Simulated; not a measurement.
# Tl6I2Ag2, a composed functional: a self-consistent calculation at fixed positions

Program: an electronic-structure code (development build), plane waves with its own PAW datasets. The cell is a known structure type with other elements put in, then strained and with its atoms displaced. It was generated, and needn't be a real material.

## Input

Lengths are in Å, energies in eV and positions fractional. Keys for the starting density, mixing and convergence are left out.

```yaml
crystal:
  lattice:
    - [3.729854, 6.457643, -0.000754]
    - [-3.731965, 6.458862, -0.001196]
    - [0.000393, -0.001002, 6.638399]
  atoms:
    - { symbol: Tl, position: [0.174527, 0.158981, 0.237752] }
    - { symbol: Tl, position: [0.842369, 0.322372, 0.748585] }
    - { symbol: Tl, position: [0.682434, 0.163091, 0.260277] }
    - { symbol: Tl, position: [0.844006, 0.843642, 0.75591] }
    - { symbol: Tl, position: [0.143486, 0.685913, 0.246672] }
    - { symbol: Tl, position: [0.331388, 0.832618, 0.747346] }
    - { symbol: I, position: [0.653569, 0.681891, 0.240087] }
    - { symbol: I, position: [0.333315, 0.325678, 0.749203] }
    - { symbol: Ag, position: [0.001091, 0.993421, 0.005211] }
    - { symbol: Ag, position: [0.0065, 0.006946, 0.499596] }
kpoints:
  mp_grid: { grid: [3, 3, 3], shift: [0.0, 0.0, 0.5] }
magnetization:
  spin_polarized: false
scf:
  occupations: { method: gaussian, width: 0.0613 }
  lower_state_search: "off"
hamiltonian:
  pseudopotentials: { kind: paw }
  xc:
    exchange: { pbe: { weight: 1.0, kappa: 1.172, mu: 0.2261 } }
    correlation: { pbe: { weight: 1.0, beta: 0.0895 } }
basis:
  ecutwfc: 420
```

## Result

- Free energy: -98925.1307 eV per cell, -9892.5131 eV per atom (its zero depends on the PAW datasets)
- Energy extrapolated to zero smearing: -98925.1186 eV per cell
- Valence electrons: 150
- k-points at the start of the run: 14
- Spin: not polarised

Electrons near each atom are the smooth valence density's integral over a sphere (radii in Å: Tl 1.40, I 1.40, Ag 1.40). The spheres may overlap, only waves up to 11 Å⁻¹ are summed, and the values aren't ionic charges.

| Atom | Electrons |
|---|---|
| Tl 1 | 11.27 |
| Tl 2 | 11.28 |
| Tl 3 | 11.29 |
| Tl 4 | 11.29 |
| Tl 5 | 11.31 |
| Tl 6 | 11.26 |
| I 7 | 15.04 |
| I 8 | 15.03 |
| Ag 9 | 18.43 |
| Ag 10 | 18.40 |

Long-wave Fourier components of the smooth valence density, as its integral over the cell times exp(-iG·r), in electrons:

| h k l | d, Å | Re | Im |
|---|---|---|---|
| 0 0 1 | 6.638 | 1.35 | -0.53 |
| 0 1 0 | 6.462 | 35.4 | 0.57 |
| 1 0 0 | 6.460 | 32.5 | -1.13 |
| 1 1 0 | 6.458 | 31.6 | -0.63 |
| 0 1 -1 | 4.631 | -9.01 | 4.16 |
| 1 0 -1 | 4.630 | -6.96 | 0.37 |
| 0 1 1 | 4.630 | 8.68 | 0.82 |
| 1 1 -1 | 4.630 | 5.67 | 0.67 |
| 1 0 1 | 4.630 | 8.00 | 0.15 |
| 1 1 1 | 4.628 | -8.15 | 0.68 |
| 1 -1 0 | 3.731 | 36.3 | -0.15 |
| 1 2 0 | 3.730 | 36.1 | 0.20 |
| 2 1 0 | 3.729 | 36.2 | 4.36 |
| 0 0 2 | 3.319 | -40.3 | -2.62 |

This state isn't known to be the ground state.
